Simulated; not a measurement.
# Tm2I4Cu2, r2SCAN: a self-consistent calculation at fixed positions

Program: an electronic-structure code (development build), plane waves with its own PAW datasets. The cell is a known structure type with other elements put in, at an estimated volume. It was generated, and needn't be a real material.

## Input

Lengths are in Å, energies in eV and positions fractional. Keys for the starting density, mixing and convergence are left out.

```yaml
crystal:
  lattice:
    - [4.439761, 0.0, 0.0]
    - [0.0, 4.439761, 0.0]
    - [0.0, 0.0, 11.264136]
  atoms:
    - { symbol: Tm, position: [0.25, 0.25, 0.23632] }
    - { symbol: Tm, position: [0.75, 0.75, 0.76368] }
    - { symbol: I, position: [0.75, 0.25, 0.0] }
    - { symbol: I, position: [0.25, 0.75, 0.0] }
    - { symbol: I, position: [0.75, 0.75, 0.33565] }
    - { symbol: I, position: [0.25, 0.25, 0.66435] }
    - { symbol: Cu, position: [0.75, 0.25, 0.5] }
    - { symbol: Cu, position: [0.25, 0.75, 0.5] }
kpoints:
  mp_grid: { grid: [4, 4, 2], shift: [0.0, 0.0, 0.0] }
magnetization:
  spin_polarized: false
scf:
  occupations: { method: fermi_dirac }
hamiltonian:
  pseudopotentials: { kind: paw }
  xc: r2scan
basis:
  ecutwfc: 500
```

## Result

- Free energy: -69219.4335 eV per cell, -8652.4292 eV per atom (its zero depends on the PAW datasets)
- Energy extrapolated to zero smearing: -69219.0872 eV per cell
- Valence electrons: 152
- k-points at the start of the run: 20 (the crystal's symmetry wasn't imposed)
- Spin: not polarised

Electrons near each atom are the smooth valence density's integral over a sphere (radii in Å: Tm 1.40, I 1.40, Cu 1.40). The spheres may overlap, only waves up to 11 Å⁻¹ are summed, and the values aren't ionic charges.

| Atom | Electrons |
|---|---|
| Tm 1 | 20.82 |
| Tm 2 | 20.82 |
| I 3 | 15.16 |
| I 4 | 15.16 |
| I 5 | 15.11 |
| I 6 | 15.11 |
| Cu 7 | 18.28 |
| Cu 8 | 18.29 |

Long-wave Fourier components of the smooth valence density, as its integral over the cell times exp(-iG·r), in electrons:

| h k l | d, Å | Re | Im |
|---|---|---|---|
| 0 0 1 | 11.264 | -17.5 | 0.00 |
| 0 0 2 | 5.632 | 10.7 | 0.00 |
| 0 1 1 | 4.130 | -14.8 | 0.00 |
| 0 1 -1 | 4.130 | 14.8 | 0.00 |
| 1 0 1 | 4.130 | -14.8 | 0.00 |
| 1 0 -1 | 4.130 | 14.8 | 0.00 |
| 0 0 3 | 3.755 | 6.93 | 0.00 |
| 0 1 2 | 3.487 | -25.7 | 0.00 |
| 0 1 -2 | 3.487 | 25.7 | 0.00 |
| 1 0 2 | 3.487 | -25.7 | 0.00 |
| 1 0 -2 | 3.487 | 25.7 | 0.00 |
| 1 1 0 | 3.139 | -2.63 | 0.00 |
| 1 -1 0 | 3.139 | 2.63 | 0.00 |
| 1 1 1 | 3.024 | -1.21 | 0.00 |

This state isn't known to be the ground state.
